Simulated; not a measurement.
# Rh2O6Sn2, LDA with spin-orbit coupling: a self-consistent calculation at fixed positions

Program: an electronic-structure code (development build), plane waves with its own PAW datasets. The cell is a known structure type with other elements put in, at an estimated volume. It was generated, and needn't be a real material.

## Input

Lengths are in Å, energies in eV and positions fractional. Keys for the starting density, mixing and convergence are left out.

```yaml
crystal:
  lattice:
    - [0.0, 3.667063, 3.667063]
    - [3.667063, 0.0, 3.667063]
    - [3.667063, 3.667063, 0.0]
  atoms:
    - { symbol: Rh, position: [0.0, 0.0, 0.0] }
    - { symbol: O, position: [0.0, 0.0, 0.5] }
    - { symbol: O, position: [0.5, 0.5, 0.0] }
    - { symbol: O, position: [0.5, 0.0, 0.0] }
    - { symbol: O, position: [0.0, 0.5, 0.5] }
    - { symbol: O, position: [0.5, 0.0, 0.5] }
    - { symbol: O, position: [0.0, 0.5, 0.0] }
    - { symbol: Rh, position: [0.5, 0.5, 0.5] }
    - { symbol: Sn, position: [0.25, 0.25, 0.25] }
    - { symbol: Sn, position: [0.75, 0.75, 0.75] }
kpoints:
  mp_grid: { grid: [4, 4, 4], shift: [0.0, 0.0, 0.0] }
magnetization:
  noncollinear: true
  spin_orbit: true
scf:
  occupations: { method: fermi_dirac }
hamiltonian:
  pseudopotentials: { kind: paw_fr }
  xc: lda
basis:
  ecutwfc: 420
```

## Result

- Free energy: -27638.1709 eV per cell, -2763.8171 eV per atom (its zero depends on the PAW datasets)
- Energy extrapolated to zero smearing: -27637.9871 eV per cell
- Valence electrons: 98
- k-points at the start of the run: 8
- Spin: spinor wavefunctions, with every site's spin moment under 0.01 μB

Electrons near each atom are the smooth valence density's integral over a sphere (radii in Å: Rh 1.40, O 0.95, Sn 1.40). The spheres may overlap, only waves up to 11 Å⁻¹ are summed, and the values aren't ionic charges.

| Atom | Electrons |
|---|---|
| Rh 1 | 15.71 |
| O 2 | 5.90 |
| O 3 | 5.90 |
| O 4 | 5.90 |
| O 5 | 5.90 |
| O 6 | 5.90 |
| O 7 | 5.90 |
| Rh 8 | 15.71 |
| Sn 9 | 14.90 |
| Sn 10 | 14.90 |

Long-wave Fourier components of the smooth valence density, as its integral over the cell times exp(-iG·r), in electrons:

| h k l | d, Å | Re | Im |
|---|---|---|---|
| 0 1 1 | 3.667 | -4.24 | 0.00 |
| 1 0 1 | 3.667 | -4.24 | 0.00 |
| 1 1 0 | 3.667 | -4.24 | 0.00 |
| 1 -1 0 | 2.593 | 24.8 | 0.00 |
| 0 1 -1 | 2.593 | 24.8 | 0.00 |
| 1 0 -1 | 2.593 | 24.8 | 0.00 |
| 1 1 2 | 2.593 | 24.8 | 0.00 |
| 1 2 1 | 2.593 | 24.8 | 0.00 |
| 2 1 1 | 2.593 | 24.8 | 0.00 |
| 0 2 0 | 2.117 | 22.8 | 0.00 |
| 2 0 0 | 2.117 | 22.8 | 0.00 |
| 0 0 2 | 2.117 | 22.8 | 0.00 |
| 2 2 2 | 2.117 | 22.8 | 0.00 |
| 0 2 2 | 1.833 | 37.4 | 0.00 |

A later search on this cell and these settings reached a lower state, so the state above isn't the ground state.
